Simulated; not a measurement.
# Mg6Pd2, a composed functional: a self-consistent calculation at fixed positions

Program: an electronic-structure code (development build), plane waves with its own PAW datasets. The cell is a known structure type with other elements put in, then strained and with its atoms displaced. It was generated, and needn't be a real material.

## Input

Lengths are in Å, energies in eV and positions fractional. Keys for the starting density, mixing and convergence are left out.

```yaml
crystal:
  lattice:
    - [4.41485, -0.031078, 0.053523]
    - [-2.23434, 3.89449, -0.01252]
    - [0.097587, 0.029983, 8.148198]
  atoms:
    - { symbol: Mg, position: [0.28649, 0.638137, 0.588829] }
    - { symbol: Mg, position: [0.690354, 0.314062, 0.118319] }
    - { symbol: Mg, position: [0.392039, 0.720843, 0.92253] }
    - { symbol: Mg, position: [0.715986, 0.332423, 0.3986] }
    - { symbol: Pd, position: [0.052986, 0.107973, 0.256934] }
    - { symbol: Pd, position: [0.02206, 0.963561, 0.771896] }
    - { symbol: Mg, position: [0.32759, 0.68912, 0.256731] }
    - { symbol: Mg, position: [0.72593, 0.366936, 0.777079] }
kpoints:
  mp_grid: { grid: [3, 3, 1], shift: [0, 0, 0] }
magnetization:
  spin_polarized: false
scf:
  occupations: { method: fermi_dirac }
hamiltonian:
  pseudopotentials: { kind: paw }
  xc:
    exchange: pbe
    correlation: pbe
    exx: { coeff: 0.21, omega: 0.206 }
basis:
  ecutwfc: 420
```

## Result

The hybrid ran on the mesh above. Its free energy and density were then corrected to a 5×5×3 mesh, by adding the change that a PBE run showed between the two meshes.

- Free energy: -25492.6026 eV per cell, -3186.5753 eV per atom (its zero depends on the PAW datasets)
- Valence electrons: 96
- k-points at the start of the run: 5
- Spin: not polarised

Electrons near each atom are the smooth valence density's integral over a sphere (radii in Å: Mg 1.40, Pd 1.40). The spheres may overlap, only waves up to 11 Å⁻¹ are summed, and the values aren't ionic charges.

| Atom | Electrons |
|---|---|
| Mg 1 | 9.07 |
| Mg 2 | 9.32 |
| Mg 3 | 9.13 |
| Mg 4 | 9.32 |
| Pd 5 | 17.54 |
| Pd 6 | 17.44 |
| Mg 7 | 9.60 |
| Mg 8 | 9.42 |

Long-wave Fourier components of the smooth valence density, as its integral over the cell times exp(-iG·r), in electrons:

| h k l | d, Å | Re | Im |
|---|---|---|---|
| 0 0 1 | 8.146 | 2.48 | -2.86 |
| 0 0 2 | 4.073 | -32.4 | 7.58 |
| 0 1 0 | 3.879 | 2.53 | -4.43 |
| 1 -1 0 | 3.860 | -4.09 | 2.11 |
| 1 0 0 | 3.813 | 9.41 | -3.17 |
| 0 1 1 | 3.512 | -9.56 | 2.66 |
| 1 -1 1 | 3.512 | 9.57 | 1.74 |
| 0 1 -1 | 3.492 | 18.2 | 0.06 |
| 1 0 1 | 3.487 | -4.62 | 4.87 |
| 1 -1 -1 | 3.465 | -6.04 | -4.11 |
| 1 0 -1 | 3.421 | -2.08 | 0.69 |
| 1 -1 2 | 2.826 | -15.6 | 6.77 |
| 0 1 2 | 2.820 | -16.2 | 11.1 |
| 1 0 2 | 2.818 | -24.5 | 3.16 |

This state isn't known to be the ground state.
